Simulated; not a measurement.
# Ca2TiF6, r2SCAN +U: a self-consistent calculation at fixed positions

Program: an electronic-structure code (development build), plane waves with its own PAW datasets. The cell is a known structure type with other elements put in, then strained and with its atoms displaced. It was generated, and needn't be a real material.

## Input

Lengths are in Å, energies in eV and positions fractional. Keys for the starting density, mixing and convergence are left out.

```yaml
crystal:
  lattice:
    - [2.705116, 4.641861, -0.068114]
    - [-2.742819, 4.663629, -0.069782]
    - [0.001356, -0.064735, 4.376978]
  atoms:
    - { symbol: Ca, position: [0.329499, 0.337483, 0.686474] }
    - { symbol: Ca, position: [0.665024, 0.672257, 0.299599] }
    - { symbol: Ti, position: [0.000603, 0.001686, 0.990985] }
    - { symbol: F, position: [0.155198, 0.157485, 0.21903] }
    - { symbol: F, position: [0.690716, 0.15308, 0.219151] }
    - { symbol: F, position: [0.161644, 0.683611, 0.226998] }
    - { symbol: F, position: [0.310633, 0.84757, 0.78151] }
    - { symbol: F, position: [0.844053, 0.845514, 0.776389] }
    - { symbol: F, position: [0.842465, 0.313012, 0.784947] }
kpoints:
  mp_grid: { grid: [4, 4, 4], shift: [0.0, 0.0, 0.5] }
magnetization:
  spin_polarized: true
scf:
  occupations: { method: fermi_dirac }
hamiltonian:
  pseudopotentials: { kind: paw }
  xc: r2scan
  hubbard:
    projectors: all-electron-ortho-atomic
    sites: [{ species: Ti, l: d, u_eff: 3.23 }]
basis:
  ecutwfc: 500
```

## Result

- Free energy: -11013.7697 eV per cell, -1223.7522 eV per atom (its zero depends on the PAW datasets)
- Energy extrapolated to zero smearing: -11013.7235 eV per cell
- Valence electrons: 74
- k-points at the start of the run: 32
- Spin: collinear
- Total spin moment of the cell: about 1.9 μB

Electrons near each atom are the smooth valence density's integral over a sphere (radii in Å: Ca 1.40, Ti 1.40, F 0.96). The spheres may overlap, only waves up to 11 Å⁻¹ are summed, and the values aren't ionic charges. The spin moments are the program's own, from other spheres that don't overlap.

| Atom | Electrons | Spin moment, μB |
|---|---|---|
| Ca 1 | 8.39 | 0.21 |
| Ca 2 | 8.38 | 0.21 |
| Ti 3 | 14.75 | 0.63 |
| F 4 | 6.87 | 0.00 |
| F 5 | 6.85 | 0.02 |
| F 6 | 6.82 | 0.02 |
| F 7 | 6.87 | 0.02 |
| F 8 | 6.88 | 0.00 |
| F 9 | 6.87 | 0.03 |

Eigenvalues of the Hubbard occupation matrices (spin up; spin down):

- Ti 3 3d: 0.13 0.18 0.20 0.23 0.97; 0.10 0.11 0.12 0.19 0.21

Long-wave Fourier components of the smooth valence density, as its integral over the cell times exp(-iG·r), in electrons:

| h k l | d, Å | Re | Im |
|---|---|---|---|
| 0 1 0 | 4.718 | 11.4 | -0.01 |
| 1 0 0 | 4.685 | 11.4 | -0.22 |
| 1 1 0 | 4.651 | 11.2 | -0.05 |
| 0 0 1 | 4.375 | 11.0 | 0.21 |
| 1 1 -1 | 3.235 | 12.8 | -1.67 |
| 0 1 -1 | 3.233 | 9.87 | -0.72 |
| 1 0 -1 | 3.221 | 9.71 | -0.10 |
| 0 1 1 | 3.184 | 12.7 | 0.24 |
| 1 0 1 | 3.175 | 12.2 | 1.33 |
| 1 1 1 | 3.141 | 10.2 | -0.49 |
| 1 -1 0 | 2.724 | 6.91 | 0.93 |
| 1 2 0 | 2.704 | 7.11 | -0.63 |
| 2 1 0 | 2.686 | 6.98 | -0.09 |
| 0 2 0 | 2.359 | -11.9 | 0.10 |

This state isn't known to be the ground state.
